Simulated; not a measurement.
# CeCuGa3, a composed functional +U: a self-consistent calculation at fixed positions

Program: an electronic-structure code (development build), plane waves with its own PAW datasets. The cell is strained, with displaced atoms. It was generated, and needn't be a real material.

## Input

Lengths are in Å, energies in eV and positions fractional. Keys for the starting density, mixing and convergence are left out.

```yaml
crystal:
  lattice:
    - [0.045943, 4.233506, 0.028321]
    - [4.22229, 0.045943, 0.017274]
    - [2.112899, 2.104939, -5.206743]
  atoms:
    - { symbol: Ce, position: [0.13335, 0.100992, 0.694181] }
    - { symbol: Cu, position: [0.545418, 0.544428, 0.909962] }
    - { symbol: Ga, position: [0.920194, 0.366946, 0.192375] }
    - { symbol: Ga, position: [0.395312, 0.93403, 0.218342] }
    - { symbol: Ga, position: [0.778767, 0.749199, 0.489252] }
kpoints:
  mp_grid: { grid: [5, 5, 4], shift: [0.0, 0.5, 0.5] }
magnetization:
  spin_polarized: false
scf:
  occupations: { method: fermi_dirac }
hamiltonian:
  pseudopotentials: { kind: paw }
  xc: { exchange: { b88: 0.84, rpw86: 0.16 }, correlation: lyp }
  hubbard:
    projectors: all-electron-ortho-atomic
    sites:
      - { species: Ce, l: f, u_eff: 2.14 }
      - { species: Cu, l: d, u_eff: 4.5 }
basis:
  ecutwfc: 420
```

## Result

- Free energy: -24625.5489 eV per cell, -4925.1098 eV per atom (its zero depends on the PAW datasets)
- Energy extrapolated to zero smearing: -24625.4672 eV per cell
- Valence electrons: 70
- k-points at the start of the run: 50
- Spin: not polarised

Electrons near each atom are the smooth valence density's integral over a sphere (radii in Å: Ce 1.40, Cu 1.40, Ga 1.40). The spheres may overlap, only waves up to 11 Å⁻¹ are summed, and the values aren't ionic charges.

| Atom | Electrons |
|---|---|
| Ce 1 | 9.32 |
| Cu 2 | 18.87 |
| Ga 3 | 12.20 |
| Ga 4 | 12.21 |
| Ga 5 | 12.49 |

Eigenvalues of the Hubbard occupation matrices (for one spin):

- Ce 1 4f: 0.01 0.01 0.03 0.03 0.04 0.04 0.36
- Cu 2 3d: 0.97 0.97 0.98 0.98 0.98

Long-wave Fourier components of the smooth valence density, as its integral over the cell times exp(-iG·r), in electrons:

| h k l | d, Å | Re | Im |
|---|---|---|---|
| 0 0 1 | 5.229 | 6.64 | -5.22 |
| 1 0 0 | 3.942 | -8.38 | 8.52 |
| 0 1 0 | 3.925 | -7.78 | 7.46 |
| 1 0 1 | 3.905 | -13.6 | -8.91 |
| 0 1 1 | 3.904 | -16.7 | -13.3 |
| 1 1 1 | 3.022 | 9.99 | 2.56 |
| 1 -1 0 | 2.957 | 10.3 | -1.86 |
| 1 0 -1 | 2.708 | -12.1 | 1.56 |
| 0 1 -1 | 2.699 | -10.8 | 0.52 |
| 0 1 2 | 2.678 | -19.6 | 0.12 |
| 1 0 2 | 2.674 | -11.0 | -1.96 |
| 1 1 0 | 2.634 | -2.43 | -25.0 |
| 0 0 2 | 2.615 | -2.47 | 2.50 |
| 1 1 2 | 2.599 | -2.42 | 25.7 |

This state isn't known to be the ground state.
